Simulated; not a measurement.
# Sn4Se4, a composed functional: a self-consistent calculation at fixed positions

Program: an electronic-structure code (development build), plane waves with its own PAW datasets. The cell is a known structure type with other elements put in, then strained and with its atoms displaced. It was generated, and needn't be a real material.

## Input

Lengths are in Å, energies in eV and positions fractional. Keys for the starting density, mixing and convergence are left out.

```yaml
crystal:
  lattice:
    - [1.95346, 3.419809, 0.025664]
    - [-1.829921, 3.348484, -0.040921]
    - [0.287886, -0.038085, 17.415965]
  atoms:
    - { symbol: Sn, position: [0.269364, 0.364238, 0.166631] }
    - { symbol: Sn, position: [0.657665, 0.742895, 0.663255] }
    - { symbol: Sn, position: [0.281168, 0.353465, 0.327044] }
    - { symbol: Sn, position: [0.651769, 0.714396, 0.834856] }
    - { symbol: Se, position: [0.415438, 0.406205, 0.577879] }
    - { symbol: Se, position: [0.753203, 0.527283, 0.090945] }
    - { symbol: Se, position: [0.292238, 0.394902, 0.896406] }
    - { symbol: Se, position: [0.643632, 0.739023, 0.40085] }
kpoints:
  mp_grid: { grid: [5, 6, 1], shift: [0.5, 0.0, 0.0] }
magnetization:
  spin_polarized: false
scf:
  occupations: { method: methfessel_paxton, width: 0.1624 }
  lower_state_search: "off"
hamiltonian:
  pseudopotentials: { kind: paw }
  xc: { exchange: r2scan, correlation: pbesol }
basis:
  ecutwfc: 500
```

## Result

- Free energy: -46124.9891 eV per cell, -5765.6236 eV per atom (its zero depends on the PAW datasets)
- Energy extrapolated to zero smearing: -46124.9877 eV per cell
- Valence electrons: 120
- k-points at the start of the run: 16
- Spin: not polarised

Electrons near each atom are the smooth valence density's integral over a sphere (radii in Å: Sn 1.40, Se 1.40). The spheres may overlap, only waves up to 11 Å⁻¹ are summed, and the values aren't ionic charges.

| Atom | Electrons |
|---|---|
| Sn 1 | 12.42 |
| Sn 2 | 12.23 |
| Sn 3 | 12.36 |
| Sn 4 | 12.47 |
| Se 5 | 15.11 |
| Se 6 | 15.28 |
| Se 7 | 15.36 |
| Se 8 | 15.22 |

Long-wave Fourier components of the smooth valence density, as its integral over the cell times exp(-iG·r), in electrons:

| h k l | d, Å | Re | Im |
|---|---|---|---|
| 0 0 1 | 17.408 | -0.59 | -1.24 |
| 0 0 2 | 8.704 | -2.22 | 1.84 |
| 0 0 3 | 5.803 | -4.73 | 2.15 |
| 0 0 4 | 4.352 | -55.3 | -8.43 |
| 0 0 5 | 3.482 | -3.12 | 0.92 |
| 1 1 0 | 3.382 | -35.4 | 3.46 |
| 1 0 0 | 3.353 | -33.0 | 0.81 |
| 1 1 -1 | 3.324 | -1.89 | -9.38 |
| 1 1 1 | 3.317 | -3.03 | 0.36 |
| 1 0 1 | 3.310 | 5.93 | -10.5 |
| 1 0 -1 | 3.276 | 19.0 | 6.57 |
| 0 1 0 | 3.249 | -43.9 | 3.73 |
| 0 1 -1 | 3.212 | 2.56 | -11.9 |
| 0 1 1 | 3.175 | -19.9 | -3.83 |

This state isn't known to be the ground state.
